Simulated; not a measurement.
# PbTiO3, RPBE +U with spin-orbit coupling: a self-consistent calculation at fixed positions

Program: an electronic-structure code (development build), plane waves with its own PAW datasets. The cell matches entry 2107530 of the Crystallography Open Database, at 0.973 times its volume per atom.

## Input

Lengths are in Å, energies in eV and positions fractional. Keys for the starting density, mixing and convergence are left out.

```yaml
crystal:
  lattice:
    - [3.927295, 0.0, 0.0]
    - [0.0, 3.927295, 0.0]
    - [0.0, 0.0, 3.927295]
  atoms:
    - { symbol: Pb, position: [0.0, 0.0, 0.0] }
    - { symbol: Ti, position: [0.5, 0.5, 0.5], spin: 1, spin_axis: [0.0, 0.0, 1.0] }
    - { symbol: O, position: [0.0, 0.5, 0.5] }
    - { symbol: O, position: [0.5, 0.0, 0.5] }
    - { symbol: O, position: [0.5, 0.5, 0.0] }
kpoints:
  mp_grid: { grid: [5, 5, 5], shift: [0.0, 0.0, 0.0] }
magnetization:
  noncollinear: true
  spin_orbit: true
scf:
  occupations: { method: fermi_dirac, width: 0.0264 }
hamiltonian:
  pseudopotentials: { kind: paw_fr }
  xc: rpbe
  hubbard:
    projectors: all-electron-ortho-atomic
    sites: [{ species: Ti, l: d, u_eff: 3.72 }]
basis:
  ecutwfc: 420
```

## Result

- Free energy: -16172.1563 eV per cell, -3234.4313 eV per atom (its zero depends on the PAW datasets)
- Energy extrapolated to zero smearing: -16172.1563 eV per cell
- Valence electrons: 44
- k-points at the start of the run: 18
- Spin: spinor wavefunctions, with every site's spin moment under 0.01 μB

Electrons near each atom are the smooth valence density's integral over a sphere (radii in Å: Pb 1.40, Ti 1.40, O 0.95). The spheres may overlap, only waves up to 11 Å⁻¹ are summed, and the values aren't ionic charges.

| Atom | Electrons |
|---|---|
| Pb 1 | 11.82 |
| Ti 2 | 11.85 |
| O 3 | 5.73 |
| O 4 | 5.73 |
| O 5 | 5.73 |

Eigenvalues of the Hubbard occupation matrices (spin and orbital together):

- Ti 2 3d: 0.16 0.16 0.16 0.16 0.16 0.16 0.29 0.29 0.29 0.29

Long-wave Fourier components of the smooth valence density, as its integral over the cell times exp(-iG·r), in electrons:

| h k l | d, Å | Re | Im |
|---|---|---|---|
| 0 0 1 | 3.927 | -4.29 | 0.00 |
| 0 1 0 | 3.927 | -4.29 | 0.00 |
| 1 0 0 | 3.927 | -4.29 | 0.00 |
| 0 1 1 | 2.777 | 9.23 | 0.00 |
| 0 1 -1 | 2.777 | 9.23 | 0.00 |
| 1 0 1 | 2.777 | 9.23 | 0.00 |
| 1 0 -1 | 2.777 | 9.23 | 0.00 |
| 1 1 0 | 2.777 | 9.23 | 0.00 |
| 1 -1 0 | 2.777 | 9.23 | 0.00 |
| 1 1 1 | 2.267 | 10.5 | 0.00 |
| 1 1 -1 | 2.267 | 10.5 | 0.00 |
| 1 -1 1 | 2.267 | 10.5 | 0.00 |
| 1 -1 -1 | 2.267 | 10.5 | 0.00 |
| 0 0 2 | 1.964 | 17.7 | 0.00 |

This state isn't known to be the ground state.
